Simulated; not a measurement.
# BaTiO3, r2SCAN with spin-orbit coupling: a self-consistent calculation at fixed positions

Program: an electronic-structure code (development build), plane waves with its own PAW datasets. The cell is strained, with displaced atoms. It was generated, and needn't be a real material.

## Input

Lengths are in Å, energies in eV and positions fractional. Keys for the starting density, mixing and convergence are left out.

```yaml
crystal:
  lattice:
    - [-3.811595, 0.0106, 0.059615]
    - [-0.034918, -2.942878, 2.921366]
    - [-0.049978, 2.871291, 2.849944]
  atoms:
    - { symbol: Ba, position: [0.018139, 0.98952, 0.995134] }
    - { symbol: Ti, position: [0.507333, 0.511933, 0.522398], spin: 1, spin_axis: [-0.01235, 0.70969, 0.70441] }
    - { symbol: O, position: [0.00733, 0.48929, 0.494242] }
    - { symbol: O, position: [0.491998, 0.982078, 0.482076] }
    - { symbol: O, position: [0.511614, 0.495157, 0.985352] }
kpoints:
  mp_grid: { grid: [5, 4, 5], shift: [0.5, 0.5, 0.0] }
magnetization:
  noncollinear: true
  spin_orbit: true
scf:
  occupations: { method: fermi_dirac, width: 0.0784 }
hamiltonian:
  pseudopotentials: { kind: paw_fr }
  xc: r2scan
basis:
  ecutwfc: 500
```

## Result

- Free energy: -10169.3461 eV per cell, -2033.8692 eV per atom (its zero depends on the PAW datasets)
- Energy extrapolated to zero smearing: -10169.3461 eV per cell
- Valence electrons: 40
- k-points at the start of the run: 100
- Spin: spinor wavefunctions, with every site's spin moment under 0.01 μB

Electrons near each atom are the smooth valence density's integral over a sphere (radii in Å: Ba 1.40, Ti 1.40, O 0.95). The spheres may overlap, only waves up to 11 Å⁻¹ are summed, and the values aren't ionic charges.

| Atom | Electrons |
|---|---|
| Ba 1 | 7.44 |
| Ti 2 | 11.86 |
| O 3 | 5.79 |
| O 4 | 5.73 |
| O 5 | 5.75 |

Long-wave Fourier components of the smooth valence density, as its integral over the cell times exp(-iG·r), in electrons:

| h k l | d, Å | Re | Im |
|---|---|---|---|
| 0 1 0 | 4.146 | -8.54 | 1.12 |
| 0 0 1 | 4.044 | -8.45 | 1.10 |
| 1 0 0 | 3.810 | -8.51 | -0.30 |
| 0 1 -1 | 2.906 | 5.70 | 0.99 |
| 0 1 1 | 2.884 | 5.60 | -2.30 |
| 1 1 0 | 2.830 | 5.48 | -1.98 |
| 1 0 1 | 2.809 | 5.23 | -0.87 |
| 1 -1 0 | 2.781 | 5.29 | 0.00 |
| 1 0 -1 | 2.739 | 5.21 | 1.03 |
| 1 1 1 | 2.334 | 7.29 | 2.89 |
| 1 -1 1 | 2.317 | 7.16 | 0.23 |
| 1 1 -1 | 2.304 | 7.04 | -0.61 |
| 1 -1 -1 | 2.267 | 6.74 | -3.17 |
| 0 2 0 | 2.073 | 15.6 | 0.76 |

This state isn't known to be the ground state.
